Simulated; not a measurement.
# Sn2Y2Au2, a composed functional: a self-consistent calculation at fixed positions

Program: an electronic-structure code (development build), plane waves with its own PAW datasets. The cell matches entry 1510305 of the Crystallography Open Database, at 1.020 times its volume per atom.

## Input

Lengths are in Å, energies in eV and positions fractional. Keys for the starting density, mixing and convergence are left out.

```yaml
crystal:
  lattice:
    - [2.332774, 4.040483, 0.0]
    - [-2.332774, 4.040483, 0.0]
    - [0.0, 0.0, 7.420391]
  atoms:
    - { symbol: Sn, position: [0.6667, 0.6666, 0.47249] }
    - { symbol: Sn, position: [0.3334, 0.3333, 0.97249] }
    - { symbol: "Y", position: [0.0, 0.0, 0.2498] }
    - { symbol: "Y", position: [0.0, 0.0, 0.7498] }
    - { symbol: Au, position: [0.6667, 0.6666, 0.07] }
    - { symbol: Au, position: [0.3334, 0.3333, 0.57] }
kpoints:
  mp_grid: { grid: [3, 3, 1], shift: [0, 0, 0] }
magnetization:
  spin_polarized: false
scf:
  occupations: { method: fermi_dirac }
hamiltonian:
  pseudopotentials: { kind: paw }
  xc: { preset: r2scan0, exx: 0.095 }
basis:
  ecutwfc: 500
```

## Result

The hybrid ran on the mesh above. Its free energy and density were then corrected to a 5×5×3 mesh, by adding the change that an r2SCAN run showed between the two meshes.

- Free energy: -46126.6887 eV per cell, -7687.7815 eV per atom (its zero depends on the PAW datasets)
- Valence electrons: 88
- k-points at the start of the run: 4
- Spin: not polarised

Electrons near each atom are the smooth valence density's integral over a sphere (radii in Å: Sn 1.40, Y 1.40, Au 1.40). The spheres may overlap, only waves up to 11 Å⁻¹ are summed, and the values aren't ionic charges.

| Atom | Electrons |
|---|---|
| Sn 1 | 12.40 |
| Sn 2 | 12.40 |
| Y 3 | 8.81 |
| Y 4 | 8.81 |
| Au 5 | 18.00 |
| Au 6 | 18.00 |

Long-wave Fourier components of the smooth valence density, as its integral over the cell times exp(-iG·r), in electrons:

| h k l | d, Å | Re | Im |
|---|---|---|---|
| 0 1 0 | 4.040 | -10.8 | -0.01 |
| 1 0 0 | 4.040 | -10.8 | 0.01 |
| 1 1 0 | 4.040 | -10.8 | 0.00 |
| 0 0 2 | 3.710 | 22.7 | -14.8 |
| 0 1 1 | 3.549 | 12.7 | 5.06 |
| 0 1 -1 | 3.549 | -12.7 | 5.05 |
| 1 0 1 | 3.549 | 12.7 | 5.05 |
| 1 0 -1 | 3.549 | -12.7 | 5.06 |
| 1 1 1 | 3.549 | -12.7 | -5.06 |
| 1 1 -1 | 3.549 | 12.7 | -5.06 |
| 0 1 2 | 2.733 | -23.1 | 5.62 |
| 0 1 -2 | 2.733 | -23.1 | -5.64 |
| 1 0 2 | 2.733 | -23.1 | 5.64 |
| 1 0 -2 | 2.733 | -23.1 | -5.62 |

This state isn't known to be the ground state.
